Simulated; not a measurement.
# GdRe3B, PBE +U: a self-consistent calculation at fixed positions

Program: an electronic-structure code (development build), plane waves with its own PAW datasets. The cell is a known structure type with other elements put in, then strained and with its atoms displaced. It was generated, and needn't be a real material.

## Input

Lengths are in Å, energies in eV and positions fractional. Keys for the starting density, mixing and convergence are left out.

```yaml
crystal:
  lattice:
    - [4.255813, -0.033343, -0.02532]
    - [-0.033343, 4.346194, 0.035687]
    - [-0.02532, 0.035687, 4.146656]
  atoms:
    - { symbol: Gd, position: [0.985432, 0.9589, 0.980341] }
    - { symbol: Re, position: [0.003206, 0.502985, 0.485758] }
    - { symbol: Re, position: [0.50067, 0.020776, 0.49646] }
    - { symbol: Re, position: [0.511119, 0.507405, 0.043428] }
    - { symbol: B, position: [0.46093, 0.494123, 0.532672] }
kpoints:
  mp_grid: { grid: [4, 4, 4], shift: [0.0, 0.5, 0.5] }
magnetization:
  spin_polarized: false
scf:
  occupations: { method: fermi_dirac, width: 0.1362 }
hamiltonian:
  pseudopotentials: { kind: paw }
  xc: pbe
  hubbard:
    projectors: atomic
    sites:
      - { species: Gd, l: f, u_eff: 6.03 }
      - { species: Re, l: d, u_eff: 3.69 }
basis:
  ecutwfc: 420
```

## Result

- Free energy: -42070.6712 eV per cell, -8414.1342 eV per atom (its zero depends on the PAW datasets)
- Energy extrapolated to zero smearing: -42070.5225 eV per cell
- Valence electrons: 66
- k-points at the start of the run: 32
- Spin: not polarised

Electrons near each atom are the smooth valence density's integral over a sphere (radii in Å: Gd 1.40, Re 1.40, B 1.15). The spheres may overlap, only waves up to 11 Å⁻¹ are summed, and the values aren't ionic charges.

| Atom | Electrons |
|---|---|
| Gd 1 | 16.22 |
| Re 2 | 13.91 |
| Re 3 | 13.79 |
| Re 4 | 13.92 |
| B 5 | 3.81 |

Eigenvalues of the Hubbard occupation matrices (for one spin):

- Gd 1 4f: 0.01 0.01 0.01 0.92 0.94 0.95 0.98
- Re 2 5d: 0.69 0.70 0.71 0.74 0.85
- Re 3 5d: 0.69 0.70 0.73 0.73 0.83
- Re 4 5d: 0.65 0.71 0.72 0.76 0.85

Long-wave Fourier components of the smooth valence density, as its integral over the cell times exp(-iG·r), in electrons:

| h k l | d, Å | Re | Im |
|---|---|---|---|
| 0 1 0 | 4.345 | -0.12 | 2.67 |
| 1 0 0 | 4.255 | 0.47 | 1.31 |
| 0 0 1 | 4.146 | 0.02 | -2.10 |
| 1 -1 0 | 3.064 | 3.70 | -2.74 |
| 0 1 1 | 3.025 | 3.47 | 7.91 |
| 1 1 0 | 3.017 | 3.09 | 4.60 |
| 1 0 -1 | 2.987 | 3.80 | -0.68 |
| 0 1 -1 | 2.975 | 3.86 | 0.27 |
| 1 0 1 | 2.952 | 3.98 | 4.66 |
| 1 -1 -1 | 2.488 | 26.8 | -1.23 |
| 1 1 1 | 2.443 | 25.2 | 0.99 |
| 1 -1 1 | 2.441 | 26.2 | -0.75 |
| 1 1 -1 | 2.436 | 26.2 | 0.59 |
| 0 2 0 | 2.173 | 22.9 | 1.65 |

This state isn't known to be the ground state.
